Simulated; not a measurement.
# Al2Ge4Y4, r2SCAN: a self-consistent calculation at fixed positions

Program: an electronic-structure code (development build), plane waves with its own PAW datasets. The cell is a known structure type with other elements put in, at an estimated volume. It was generated, and needn't be a real material.

## Input

Lengths are in Å, energies in eV and positions fractional. Keys for the starting density, mixing and convergence are left out.

```yaml
crystal:
  lattice:
    - [0.0, 5.667829, 0.0]
    - [5.048862, -2.833915, 0.0]
    - [1.969555, 0.0, -7.492051]
  atoms:
    - { symbol: Al, position: [0.1636, 0.0, 0.25] }
    - { symbol: Al, position: [0.8364, 0.0, 0.75] }
    - { symbol: Ge, position: [0.268, 0.277, 0.5016] }
    - { symbol: Ge, position: [0.991, 0.723, 0.9984] }
    - { symbol: Ge, position: [0.732, 0.723, 0.4984] }
    - { symbol: Ge, position: [0.009, 0.277, 0.0016] }
    - { symbol: "Y", position: [0.48513, 0.71052, 0.14741] }
    - { symbol: "Y", position: [0.77461, 0.28948, 0.35259] }
    - { symbol: "Y", position: [0.51487, 0.28948, 0.85259] }
    - { symbol: "Y", position: [0.22539, 0.71052, 0.64741] }
kpoints:
  mp_grid: { grid: [4, 4, 3], shift: [0.0, 0.0, 0.0] }
magnetization:
  spin_polarized: false
scf:
  occupations: { method: fermi_dirac }
  lower_state_search: "off"
hamiltonian:
  pseudopotentials: { kind: paw }
  xc: r2scan
basis:
  ecutwfc: 500
```

## Result

- Free energy: -33739.5953 eV per cell, -3373.9595 eV per atom (its zero depends on the PAW datasets)
- Energy extrapolated to zero smearing: -33739.5198 eV per cell
- Valence electrons: 106
- k-points at the start of the run: 17
- Spin: not polarised

Electrons near each atom are the smooth valence density's integral over a sphere (radii in Å: Al 1.40, Ge 1.40, Y 1.40). The spheres may overlap, only waves up to 11 Å⁻¹ are summed, and the values aren't ionic charges.

| Atom | Electrons |
|---|---|
| Al 1 | 2.06 |
| Al 2 | 2.06 |
| Ge 3 | 13.15 |
| Ge 4 | 13.15 |
| Ge 5 | 13.15 |
| Ge 6 | 13.15 |
| Y 7 | 8.88 |
| Y 8 | 8.88 |
| Y 9 | 8.88 |
| Y 10 | 8.88 |

Long-wave Fourier components of the smooth valence density, as its integral over the cell times exp(-iG·r), in electrons:

| h k l | d, Å | Re | Im |
|---|---|---|---|
| 1 -1 0 | 4.902 | 9.43 | 0.00 |
| 1 0 0 | 4.902 | 9.43 | 0.00 |
| 0 1 0 | 4.883 | -12.6 | 0.00 |
| 1 0 1 | 4.365 | 23.9 | 0.00 |
| 1 -1 -1 | 4.365 | -23.9 | 0.00 |
| 1 0 -1 | 3.881 | 7.29 | 0.00 |
| 1 -1 1 | 3.881 | -7.29 | 0.00 |
| 0 0 2 | 3.746 | 34.2 | 0.00 |
| 0 1 2 | 3.422 | 14.5 | 0.00 |
| 1 -1 -2 | 3.179 | 7.93 | 0.00 |
| 1 0 2 | 3.179 | 7.93 | 0.00 |
| 1 1 1 | 2.858 | -0.84 | 0.00 |
| 1 -2 -1 | 2.858 | 0.84 | 0.00 |
| 2 -1 0 | 2.834 | -3.65 | 0.00 |

This state isn't known to be the ground state.
